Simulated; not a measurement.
# GaPO4, PBE: a self-consistent calculation at fixed positions

Program: an electronic-structure code (development build), plane waves with its own PAW datasets. The cell is a known structure type with other elements put in, at an estimated volume. It was generated, and needn't be a real material.

## Input

Lengths are in Å, energies in eV and positions fractional. Keys for the starting density, mixing and convergence are left out.

```yaml
crystal:
  lattice:
    - [3.850132, 0.0, 0.0]
    - [0.0, 2.513922, 0.0]
    - [0.183669, 0.0, 4.044595]
  atoms:
    - { symbol: Ga, position: [0.0, 0.0, 0.0] }
    - { symbol: P, position: [0.5, 0.5, 0.5] }
    - { symbol: O, position: [0.69, 0.0, 0.33] }
    - { symbol: O, position: [0.31, 0.0, 0.67] }
    - { symbol: O, position: [0.774, 0.5, 0.814] }
    - { symbol: O, position: [0.226, 0.5, 0.186] }
kpoints:
  mp_grid: { grid: [5, 7, 5], shift: [0.5, 0.0, 0.5] }
magnetization:
  spin_polarized: false
scf:
  occupations: { method: fermi_dirac }
  lower_state_search: "off"
hamiltonian:
  pseudopotentials: { kind: paw }
  xc: pbe
basis:
  ecutwfc: 420
```

## Result

- Free energy: -6802.9201 eV per cell, -1133.8200 eV per atom (its zero depends on the PAW datasets)
- Energy extrapolated to zero smearing: -6802.9201 eV per cell
- Valence electrons: 42
- k-points at the start of the run: 52
- Spin: not polarised

Electrons near each atom are the smooth valence density's integral over a sphere (radii in Å: Ga 1.40, P 1.39, O 0.95). The spheres may overlap, only waves up to 11 Å⁻¹ are summed, and the values aren't ionic charges.

| Atom | Electrons |
|---|---|
| Ga 1 | 16.40 |
| P 2 | 10.68 |
| O 3 | 6.30 |
| O 4 | 6.30 |
| O 5 | 6.19 |
| O 6 | 6.19 |

Long-wave Fourier components of the smooth valence density, as its integral over the cell times exp(-iG·r), in electrons:

| h k l | d, Å | Re | Im |
|---|---|---|---|
| 0 0 1 | 4.045 | 6.91 | 0.00 |
| 1 0 0 | 3.846 | 5.57 | 0.00 |
| 1 0 1 | 2.853 | 11.2 | 0.00 |
| 1 0 -1 | 2.726 | 12.7 | 0.00 |
| 0 1 0 | 2.514 | 7.27 | 0.00 |
| 0 1 1 | 2.135 | 1.93 | 0.00 |
| 0 1 -1 | 2.135 | 1.93 | 0.00 |
| 1 1 0 | 2.104 | 4.31 | 0.00 |
| 1 -1 0 | 2.104 | 4.31 | 0.00 |
| 0 0 2 | 2.022 | -0.26 | 0.00 |
| 2 0 0 | 1.923 | -2.80 | 0.00 |
| 1 1 1 | 1.886 | 17.3 | 0.00 |
| 1 -1 1 | 1.886 | 17.3 | 0.00 |
| 1 1 -1 | 1.848 | -2.62 | 0.00 |

This state isn't known to be the ground state.
